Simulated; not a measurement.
# Na4HgP2, r2SCAN: a self-consistent calculation at fixed positions

Program: an electronic-structure code (development build), plane waves with its own PAW datasets. The cell is strained, with displaced atoms. It was generated, and needn't be a real material.

## Input

Lengths are in Å, energies in eV and positions fractional. Keys for the starting density, mixing and convergence are left out.

```yaml
crystal:
  lattice:
    - [4.979104, 0.027746, -0.058005]
    - [-2.465523, 4.350933, -0.014579]
    - [-0.114265, -2.995103, 8.565896]
  atoms:
    - { symbol: Na, position: [0.219309, 0.420838, 0.595704] }
    - { symbol: Na, position: [0.717825, 0.52286, 0.384739] }
    - { symbol: Hg, position: [0.962094, 0.024832, 0.028604] }
    - { symbol: P, position: [0.076659, 0.190783, 0.301497] }
    - { symbol: P, position: [0.952492, 0.802176, 0.710202] }
    - { symbol: Na, position: [0.430182, 0.761555, 0.239612] }
    - { symbol: Na, position: [0.612308, 0.178157, 0.789553] }
kpoints:
  mp_grid: { grid: [4, 5, 2], shift: [0.5, 0.0, 0.5] }
magnetization:
  spin_polarized: false
scf:
  occupations: { method: fermi_dirac }
  lower_state_search: "off"
hamiltonian:
  pseudopotentials: { kind: paw }
  xc: r2scan
basis:
  ecutwfc: 500
```

## Result

- Free energy: -21302.8586 eV per cell, -3043.2655 eV per atom (its zero depends on the PAW datasets)
- Energy extrapolated to zero smearing: -21302.8579 eV per cell
- Valence electrons: 66
- k-points at the start of the run: 20
- Spin: not polarised

Electrons near each atom are the smooth valence density's integral over a sphere (radii in Å: Na 1.40, Hg 1.40, P 1.39). The spheres may overlap, only waves up to 11 Å⁻¹ are summed, and the values aren't ionic charges.

| Atom | Electrons |
|---|---|
| Na 1 | 8.35 |
| Na 2 | 8.32 |
| Hg 3 | 18.64 |
| P 4 | 4.59 |
| P 5 | 4.28 |
| Na 6 | 8.30 |
| Na 7 | 8.26 |

Long-wave Fourier components of the smooth valence density, as its integral over the cell times exp(-iG·r), in electrons:

| h k l | d, Å | Re | Im |
|---|---|---|---|
| 0 0 1 | 8.534 | 5.06 | -4.21 |
| 0 1 -1 | 4.316 | 16.0 | -2.15 |
| 0 0 2 | 4.267 | -1.42 | -2.00 |
| 1 0 0 | 4.262 | 8.59 | 4.78 |
| 1 -1 0 | 4.252 | 12.9 | 9.13 |
| 1 0 -1 | 4.152 | 11.7 | 4.74 |
| 0 1 0 | 4.106 | 7.17 | -4.12 |
| 1 -1 1 | 4.067 | 13.1 | -1.50 |
| 0 1 -2 | 3.639 | 3.75 | -0.21 |
| 1 -1 -1 | 3.589 | 1.25 | 10.4 |
| 1 0 1 | 3.546 | 10.3 | 5.48 |
| 1 0 -2 | 3.363 | 33.5 | 9.44 |
| 0 1 1 | 3.289 | 34.5 | 0.05 |
| 1 -1 2 | 3.278 | 33.8 | -2.88 |

This state isn't known to be the ground state.
